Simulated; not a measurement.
# TiTe2, ωPBEh: a self-consistent calculation at fixed positions

Program: an electronic-structure code (development build), plane waves with its own PAW datasets. The cell is strained, with displaced atoms. It was generated, and needn't be a real material.

## Input

Lengths are in Å, energies in eV and positions fractional. Keys for the starting density, mixing and convergence are left out.

```yaml
crystal:
  lattice:
    - [3.763055, -0.080425, 0.028686]
    - [-1.951178, 3.37209, -0.034605]
    - [0.049722, -0.040554, 6.572556]
  atoms:
    - { symbol: Ti, position: [0.996376, 0.00219, 0.010488], spin: 1.0 }
    - { symbol: Te, position: [0.341167, 0.650494, 0.25349] }
    - { symbol: Te, position: [0.630047, 0.324782, 0.770565] }
kpoints:
  mp_grid: { grid: [6, 5, 3], shift: [0, 0, 0] }
magnetization:
  spin_polarized: true
scf:
  occupations: { method: fermi_dirac }
hamiltonian:
  pseudopotentials: { kind: paw }
  xc: wpbeh
basis:
  ecutwfc: 420
```

## Result

- Free energy: -16463.7831 eV per cell, -5487.9277 eV per atom (its zero depends on the PAW datasets)
- Energy extrapolated to zero smearing: -16463.7684 eV per cell
- Valence electrons: 44
- k-points at the start of the run: 46
- Spin: collinear
- Total spin moment of the cell: about -0.1 μB

Electrons near each atom are the smooth valence density's integral over a sphere (radii in Å: Ti 1.40, Te 1.40). The spheres may overlap, only waves up to 11 Å⁻¹ are summed, and the values aren't ionic charges. The spin moments are the program's own, from other spheres that don't overlap.

| Atom | Electrons | Spin moment, μB |
|---|---|---|
| Ti 1 | 10.92 | -0.11 |
| Te 2 | 14.21 | 0.01 |
| Te 3 | 14.23 | 0.01 |

Long-wave Fourier components of the smooth valence density, as its integral over the cell times exp(-iG·r), in electrons:

| h k l | d, Å | Re | Im |
|---|---|---|---|
| 0 0 1 | 6.572 | 12.0 | -0.81 |
| 1 -1 0 | 3.335 | 0.58 | 0.19 |
| 0 1 0 | 3.329 | -2.84 | -0.94 |
| 0 0 2 | 3.286 | -12.2 | 2.01 |
| 1 0 0 | 3.217 | -4.62 | -0.94 |
| 1 -1 1 | 2.997 | 24.4 | -1.29 |
| 0 1 -1 | 2.984 | -9.16 | -2.16 |
| 0 1 1 | 2.956 | 22.4 | -0.54 |
| 1 -1 -1 | 2.951 | -10.5 | -0.83 |
| 1 0 1 | 2.897 | -7.98 | -0.54 |
| 1 0 -1 | 2.881 | 20.3 | 2.86 |
| 1 -1 2 | 2.363 | 12.4 | -1.47 |
| 0 1 -2 | 2.353 | 11.7 | 2.07 |
| 0 1 2 | 2.325 | 14.4 | -1.45 |

This state isn't known to be the ground state.
